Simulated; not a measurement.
# FeO3Pb, PBE: a self-consistent calculation at fixed positions

Program: an electronic-structure code (development build), plane waves with its own PAW datasets. The cell is a known structure type with other elements put in, at an estimated volume. It was generated, and needn't be a real material.

## Input

Lengths are in Å, energies in eV and positions fractional. Keys for the starting density, mixing and convergence are left out.

```yaml
crystal:
  lattice:
    - [3.92135244, 0.0, 0.0]
    - [0.0, 3.92135244, 0.0]
    - [0.0, 0.0, 3.92135244]
  atoms:
    - { symbol: Fe, position: [0.0, 0.0, 0.0], spin: 4.0 }
    - { symbol: O, position: [0.5, 0.0, 0.0] }
    - { symbol: O, position: [0.0, 0.5, 0.0] }
    - { symbol: O, position: [0.0, 0.0, 0.5] }
    - { symbol: Pb, position: [0.5, 0.5, 0.5] }
kpoints:
  mp_grid: { grid: [5, 5, 5], shift: [0.0, 0.0, 0.0] }
magnetization:
  spin_polarized: true
scf:
  occupations: { method: fermi_dirac, width: 0.0284 }
hamiltonian:
  pseudopotentials: { kind: paw }
  xc: pbe
basis:
  ecutwfc: 420
```

## Result

- Free energy: -18087.2742 eV per cell, -3617.4548 eV per atom (its zero depends on the PAW datasets)
- Energy extrapolated to zero smearing: -18087.2717 eV per cell
- Valence electrons: 48
- k-points at the start of the run: 10
- Spin: collinear
- Total spin moment of the cell: about 3.8 μB

Electrons near each atom are the smooth valence density's integral over a sphere (radii in Å: Fe 1.40, O 0.95, Pb 1.40). The spheres may overlap, only waves up to 11 Å⁻¹ are summed, and the values aren't ionic charges. The spin moments are the program's own, from other spheres that don't overlap.

| Atom | Electrons | Spin moment, μB |
|---|---|---|
| Fe 1 | 16.27 | 2.87 |
| O 2 | 5.61 | 0.18 |
| O 3 | 5.61 | 0.18 |
| O 4 | 5.61 | 0.18 |
| Pb 5 | 11.77 | 0.03 |

Long-wave Fourier components of the smooth valence density, as the integral over the cell of the density times exp(-iG·r), in electrons:

| h k l | d, Å | Re | Im |
|---|---|---|---|
| 0 0 1 | 3.921 | 8.43 | 0.00 |
| 0 1 0 | 3.921 | 8.43 | 0.00 |
| 1 0 0 | 3.921 | 8.43 | 0.00 |
| 0 1 1 | 2.773 | 13.3 | 0.00 |
| 0 1 -1 | 2.773 | 13.3 | 0.00 |
| 1 0 1 | 2.773 | 13.3 | 0.00 |
| 1 0 -1 | 2.773 | 13.3 | 0.00 |
| 1 1 0 | 2.773 | 13.3 | 0.00 |
| 1 -1 0 | 2.773 | 13.3 | 0.00 |
| 1 1 1 | 2.264 | -6.49 | 0.00 |
| 1 1 -1 | 2.264 | -6.49 | 0.00 |
| 1 -1 1 | 2.264 | -6.49 | 0.00 |
| 1 -1 -1 | 2.264 | -6.49 | 0.00 |
| 0 0 2 | 1.961 | 21.0 | 0.00 |

This state isn't known to be the ground state.
